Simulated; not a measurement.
# Sn8Ru2Li2, r2SCAN: a self-consistent calculation at fixed positions

Program: an electronic-structure code (development build), plane waves with its own PAW datasets. The cell is strained, with displaced atoms. It was generated, and needn't be a real material.

## Input

Lengths are in Å, energies in eV and positions fractional. Keys for the starting density, mixing and convergence are left out.

```yaml
crystal:
  lattice:
    - [-0.004905, 6.459147, -0.0389]
    - [6.590622, -0.004905, 0.009324]
    - [3.284999, 3.259909, -5.571523]
  atoms:
    - { symbol: Sn, position: [0.699075, 0.53548, 0.273002] }
    - { symbol: Sn, position: [0.513848, 0.014833, 0.285624] }
    - { symbol: Sn, position: [0.023404, 0.211426, 0.273678] }
    - { symbol: Sn, position: [0.196715, 0.702839, 0.267411] }
    - { symbol: Sn, position: [0.792866, 0.302769, 0.71968] }
    - { symbol: Sn, position: [0.984705, 0.798718, 0.72089] }
    - { symbol: Sn, position: [0.472219, 0.969328, 0.734148] }
    - { symbol: Sn, position: [0.308307, 0.483036, 0.717668] }
    - { symbol: Ru, position: [0.251689, 0.253108, 0.504421] }
    - { symbol: Ru, position: [0.751741, 0.744043, 0.506328] }
    - { symbol: Li, position: [0.996128, 0.001176, 0.003244] }
    - { symbol: Li, position: [0.50713, 0.498888, 0.994263] }
kpoints:
  mp_grid: { grid: [3, 3, 3], shift: [0.0, 0.0, 0.0] }
magnetization:
  spin_polarized: false
scf:
  occupations: { method: fermi_dirac }
  lower_state_search: "off"
hamiltonian:
  pseudopotentials: { kind: paw }
  xc: r2scan
basis:
  ecutwfc: 500
```

## Result

- Free energy: -60503.1967 eV per cell, -5041.9331 eV per atom (its zero depends on the PAW datasets)
- Energy extrapolated to zero smearing: -60503.1304 eV per cell
- Valence electrons: 150
- k-points at the start of the run: 14
- Spin: not polarised

Electrons near each atom are the smooth valence density's integral over a sphere (radii in Å: Sn 1.40, Ru 1.40, Li 1.40). The spheres may overlap, only waves up to 11 Å⁻¹ are summed, and the values aren't ionic charges.

| Atom | Electrons |
|---|---|
| Sn 1 | 12.36 |
| Sn 2 | 12.33 |
| Sn 3 | 12.31 |
| Sn 4 | 12.36 |
| Sn 5 | 12.35 |
| Sn 6 | 12.34 |
| Sn 7 | 12.34 |
| Sn 8 | 12.38 |
| Ru 9 | 15.31 |
| Ru 10 | 15.38 |
| Li 11 | 2.90 |
| Li 12 | 2.93 |

Long-wave Fourier components of the smooth valence density, as the integral over the cell of the density times exp(-iG·r), in electrons:

| h k l | d, Å | Re | Im |
|---|---|---|---|
| 0 1 0 | 5.676 | -1.60 | 2.37 |
| 0 1 1 | 5.662 | 1.20 | 0.55 |
| 1 0 1 | 5.613 | -0.06 | -1.57 |
| 0 0 1 | 5.556 | -37.6 | 0.89 |
| 1 0 0 | 5.556 | -0.86 | -1.01 |
| 1 -1 0 | 4.616 | 6.00 | -1.09 |
| 1 1 1 | 4.609 | 5.98 | 1.88 |
| 1 -1 1 | 3.569 | -14.3 | 0.53 |
| 1 1 2 | 3.559 | -14.0 | -0.73 |
| 1 1 0 | 3.536 | -14.7 | -1.86 |
| 1 -1 -1 | 3.533 | -16.0 | 0.10 |
| 0 2 1 | 3.295 | -5.59 | 0.43 |
| 0 1 -1 | 3.233 | 0.74 | 0.19 |
| 1 0 2 | 3.230 | 0.08 | -1.50 |

This state isn't known to be the ground state.
